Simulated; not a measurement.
# SnF3, a composed functional: a self-consistent calculation at fixed positions

Program: an electronic-structure code (development build), plane waves with its own PAW datasets. The system is an isolated atom, molecule or cluster in a periodic box.

## Input

Lengths are in Å, energies in eV and positions fractional. Keys for the starting density, mixing and convergence are left out.

```yaml
crystal:
  lattice:
    - [13.556208, 0.0, 0.0]
    - [0.0, 13.556208, 0.0]
    - [0.0, 0.0, 13.556208]
  atoms:
    - { symbol: Sn, position: [0.5, 0.5, 0.5] }
    - { symbol: F, position: [0.63062277, 0.5, 0.55366203] }
    - { symbol: F, position: [0.434688615, 0.613122637, 0.55366203] }
    - { symbol: F, position: [0.434688615, 0.386877363, 0.55366203] }
kpoints:
  mp_grid: { grid: [1, 1, 1], shift: [0.0, 0.0, 0.0] }
magnetization:
  spin_polarized: true
scf:
  occupations: { method: fermi_dirac, width: 0.0525 }
hamiltonian:
  pseudopotentials: { kind: paw }
  xc: { exchange: { b88: 0.51, pbe: 0.49 }, correlation: pbesol }
basis:
  ecutwfc: 420
```

## Result

- Free energy: -8474.8391 eV per cell, -2118.7098 eV per atom (its zero depends on the PAW datasets)
- Energy extrapolated to zero smearing: -8474.8391 eV per cell
- Valence electrons: 35
- k-points at the start of the run: 1
- Spin: collinear
- Total spin moment of the cell: about -1.0 μB

Electrons near each atom are the smooth valence density's integral over a sphere (radii in Å: Sn 1.40, F 0.96). The spheres may overlap, only waves up to 11 Å⁻¹ are summed, and the values aren't ionic charges. The spin moments are the program's own, from other spheres that don't overlap.

| Atom | Electrons | Spin moment, μB |
|---|---|---|
| Sn 1 | 12.63 | -0.07 |
| F 2 | 6.68 | -0.11 |
| F 3 | 6.68 | -0.11 |
| F 4 | 6.68 | -0.11 |

Long-wave Fourier components of the smooth valence density, as its integral over the cell times exp(-iG·r), in electrons:

| h k l | d, Å | Re | Im |
|---|---|---|---|
| 0 0 1 | 13.556 | -33.1 | 7.10 |
| 0 1 0 | 13.556 | -30.8 | 0.00 |
| 1 0 0 | 13.556 | -30.8 | -0.48 |
| 0 1 1 | 9.586 | 29.2 | -5.86 |
| 0 1 -1 | 9.586 | 29.2 | 5.86 |
| 1 0 1 | 9.586 | 29.3 | -5.41 |
| 1 0 -1 | 9.586 | 29.0 | 6.30 |
| 1 1 0 | 9.586 | 27.0 | -0.90 |
| 1 -1 0 | 9.586 | 27.0 | -0.90 |
| 1 1 1 | 7.827 | -25.4 | 5.58 |
| 1 1 -1 | 7.827 | -25.9 | -3.90 |
| 1 -1 1 | 7.827 | -25.4 | 5.58 |
| 1 -1 -1 | 7.827 | -25.9 | -3.90 |
| 0 0 2 | 6.778 | 27.8 | -12.8 |

This state isn't known to be the ground state.
